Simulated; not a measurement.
# Nd2H3, PBE: a self-consistent calculation at fixed positions

Program: an electronic-structure code (development build), plane waves with its own PAW datasets. The cell is a crystal's, with a point defect. It was generated, and needn't be a real material.

## Input

Lengths are in Å, energies in eV and positions fractional. Keys for the starting density, mixing and convergence are left out.

```yaml
crystal:
  lattice:
    - [-2.714004, 0.01347, 2.746448]
    - [2.702224, 0.004669, 2.734668]
    - [-0.008802, 5.463749, 0.018139]
  atoms:
    - { symbol: Nd, position: [0.007738, 0.021848, 0.981344] }
    - { symbol: Nd, position: [0.524419, 0.479707, 0.483932] }
    - { symbol: H, position: [0.998903, 0.507606, 0.255136] }
    - { symbol: H, position: [0.490424, 0.005386, 0.751047] }
    - { symbol: H, position: [0.492436, 0.02428, 0.242973] }
kpoints:
  mp_grid: { grid: [5, 5, 4], shift: [0.5, 0.5, 0.0] }
magnetization:
  spin_polarized: false
scf:
  occupations: { method: fermi_dirac, width: 0.0146 }
  lower_state_search: "off"
hamiltonian:
  pseudopotentials: { kind: paw }
  xc: pbe
basis:
  ecutwfc: 420
```

## Result

- Free energy: -14707.8832 eV per cell, -2941.5766 eV per atom (its zero depends on the PAW datasets)
- Energy extrapolated to zero smearing: -14707.8577 eV per cell
- Valence electrons: 31
- k-points at the start of the run: 51
- Spin: not polarised

Electrons near each atom are the smooth valence density's integral over a sphere (radii in Å: Nd 1.40, H 0.66). The spheres may overlap, only waves up to 11 Å⁻¹ are summed, and the values aren't ionic charges.

| Atom | Electrons |
|---|---|
| Nd 1 | 11.49 |
| Nd 2 | 11.51 |
| H 3 | 0.67 |
| H 4 | 0.68 |
| H 5 | 0.68 |

Long-wave Fourier components of the smooth valence density, as its integral over the cell times exp(-iG·r), in electrons:

| h k l | d, Å | Re | Im |
|---|---|---|---|
| 0 0 1 | 5.464 | 0.00 | -0.77 |
| 1 0 0 | 3.861 | -0.80 | 0.80 |
| 0 1 0 | 3.844 | 0.86 | -2.38 |
| 1 0 1 | 3.163 | 13.8 | -0.66 |
| 0 1 1 | 3.147 | 13.6 | 2.18 |
| 1 0 -1 | 3.143 | 13.3 | -2.09 |
| 0 1 -1 | 3.140 | 13.6 | -2.33 |
| 1 1 0 | 2.740 | 9.45 | -1.14 |
| 0 0 2 | 2.732 | 9.24 | 2.52 |
| 1 -1 0 | 2.708 | 9.16 | -1.35 |
| 1 1 1 | 2.456 | 0.09 | -0.08 |
| 1 1 -1 | 2.443 | -0.28 | -1.45 |
| 1 -1 1 | 2.429 | -0.13 | 2.46 |
| 1 -1 -1 | 2.423 | 0.43 | 1.04 |

This state isn't known to be the ground state.
